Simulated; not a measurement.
# KBr, LDA: a self-consistent calculation at fixed positions

Program: an electronic-structure code (development build), plane waves with its own PAW datasets. The cell is a known structure type with other elements put in, then strained and with its atoms displaced. It was generated, and needn't be a real material.

## Input

Lengths are in Å, energies in eV and positions fractional. Keys for the starting density, mixing and convergence are left out.

```yaml
crystal:
  lattice:
    - [-0.029167, 3.121409, 3.29516]
    - [3.355516, 0.033088, 3.232905]
    - [3.343344, 3.046982, 0.045261]
  atoms:
    - { symbol: K, position: [0.019827, 0.027184, 0.004675] }
    - { symbol: Br, position: [0.504338, 0.526647, 0.627155] }
kpoints:
  mp_grid: { grid: [5, 5, 5], shift: [0.0, 0.0, 0.0] }
magnetization:
  spin_polarized: false
scf:
  occupations: { method: tetrahedron }
  lower_state_search: "off"
hamiltonian:
  pseudopotentials: { kind: paw }
  xc: lda
basis:
  ecutwfc: 420
```

## Result

- Free energy: -4193.3898 eV per cell, -2096.6949 eV per atom (its zero depends on the PAW datasets)
- Valence electrons: 16
- k-points at the start of the run: 63
- Spin: not polarised

Electrons near each atom are the smooth valence density's integral over a sphere (radii in Å: K 1.40, Br 1.40). The spheres may overlap, only waves up to 11 Å⁻¹ are summed, and the values aren't ionic charges.

| Atom | Electrons |
|---|---|
| K 1 | 7.88 |
| Br 2 | 6.12 |

Long-wave Fourier components of the smooth valence density, as its integral over the cell times exp(-iG·r), in electrons:

| h k l | d, Å | Re | Im |
|---|---|---|---|
| 1 0 0 | 3.781 | 1.85 | -0.64 |
| 1 1 1 | 3.736 | 3.46 | 1.50 |
| 0 1 0 | 3.681 | 1.90 | -0.34 |
| 0 0 1 | 3.661 | 3.15 | 2.67 |
| 0 1 1 | 3.364 | 7.45 | -4.02 |
| 1 1 0 | 3.240 | 8.43 | -2.22 |
| 1 0 1 | 3.066 | 7.11 | -3.02 |
| 1 0 -1 | 2.339 | 4.87 | 0.69 |
| 1 2 1 | 2.328 | 3.92 | -3.16 |
| 1 -1 0 | 2.281 | 5.01 | 0.34 |
| 2 1 1 | 2.266 | 3.96 | -2.72 |
| 1 1 2 | 2.252 | 3.08 | -2.53 |
| 0 1 -1 | 2.190 | 4.35 | 0.22 |
| 1 -1 -1 | 2.020 | 2.53 | -0.40 |

This state isn't known to be the ground state.
